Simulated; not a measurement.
# Co2LaCd3, r2SCANh: a self-consistent calculation at fixed positions

Program: an electronic-structure code (development build), plane waves with its own PAW datasets. The cell is a known structure type with other elements put in, at an estimated volume. It was generated, and needn't be a real material.

## Input

Lengths are in Å, energies in eV and positions fractional. Keys for the starting density, mixing and convergence are left out.

```yaml
crystal:
  lattice:
    - [2.79076, 4.833737, 0.0]
    - [-2.79076, 4.833737, 0.0]
    - [0.0, 0.0, 4.534421]
  atoms:
    - { symbol: Co, position: [0.3333, 0.3334, 0.0] }
    - { symbol: Co, position: [0.6666, 0.6667, 0.0] }
    - { symbol: La, position: [0.0, 0.0, 0.0] }
    - { symbol: Cd, position: [0.5, 0.5, 0.5] }
    - { symbol: Cd, position: [0.5, 0.0, 0.5] }
    - { symbol: Cd, position: [0.0, 0.5, 0.5] }
kpoints:
  mp_grid: { grid: [2, 2, 2], shift: [0, 0, 0] }
magnetization:
  spin_polarized: false
scf:
  occupations: { method: fermi_dirac }
hamiltonian:
  pseudopotentials: { kind: paw }
  xc: r2scanh
basis:
  ecutwfc: 500
```

## Result

The hybrid ran on the mesh above. Its free energy and density were then corrected to a 4×4×4 mesh, by adding the change that an r2SCAN run showed between the two meshes.

- Free energy: -41327.3038 eV per cell, -6887.8840 eV per atom (its zero depends on the PAW datasets)
- Valence electrons: 105
- k-points at the start of the run: 6
- Spin: not polarised

Electrons near each atom are the smooth valence density's integral over a sphere (radii in Å: Co 1.39, La 1.40, Cd 1.40). The spheres may overlap, only waves up to 11 Å⁻¹ are summed, and the values aren't ionic charges.

| Atom | Electrons |
|---|---|
| Co 1 | 16.41 |
| Co 2 | 16.41 |
| La 3 | 8.11 |
| Cd 4 | 18.92 |
| Cd 5 | 18.92 |
| Cd 6 | 18.92 |

Long-wave Fourier components of the smooth valence density, as its integral over the cell times exp(-iG·r), in electrons:

| h k l | d, Å | Re | Im |
|---|---|---|---|
| 0 1 0 | 4.834 | -25.0 | 0.00 |
| 1 0 0 | 4.834 | -25.0 | 0.00 |
| 1 1 0 | 4.834 | -25.0 | 0.00 |
| 0 0 1 | 4.534 | -13.2 | 0.00 |
| 0 1 1 | 3.307 | 5.69 | 0.00 |
| 0 1 -1 | 3.307 | 5.69 | 0.00 |
| 1 0 1 | 3.307 | 5.69 | 0.00 |
| 1 0 -1 | 3.307 | 5.69 | 0.00 |
| 1 1 1 | 3.307 | 5.69 | 0.00 |
| 1 1 -1 | 3.307 | 5.69 | 0.00 |
| 1 -1 0 | 2.791 | 14.9 | 0.02 |
| 1 2 0 | 2.791 | 14.9 | -0.01 |
| 2 1 0 | 2.791 | 14.9 | 0.01 |
| 0 2 0 | 2.417 | 25.4 | 0.01 |

This state isn't known to be the ground state.
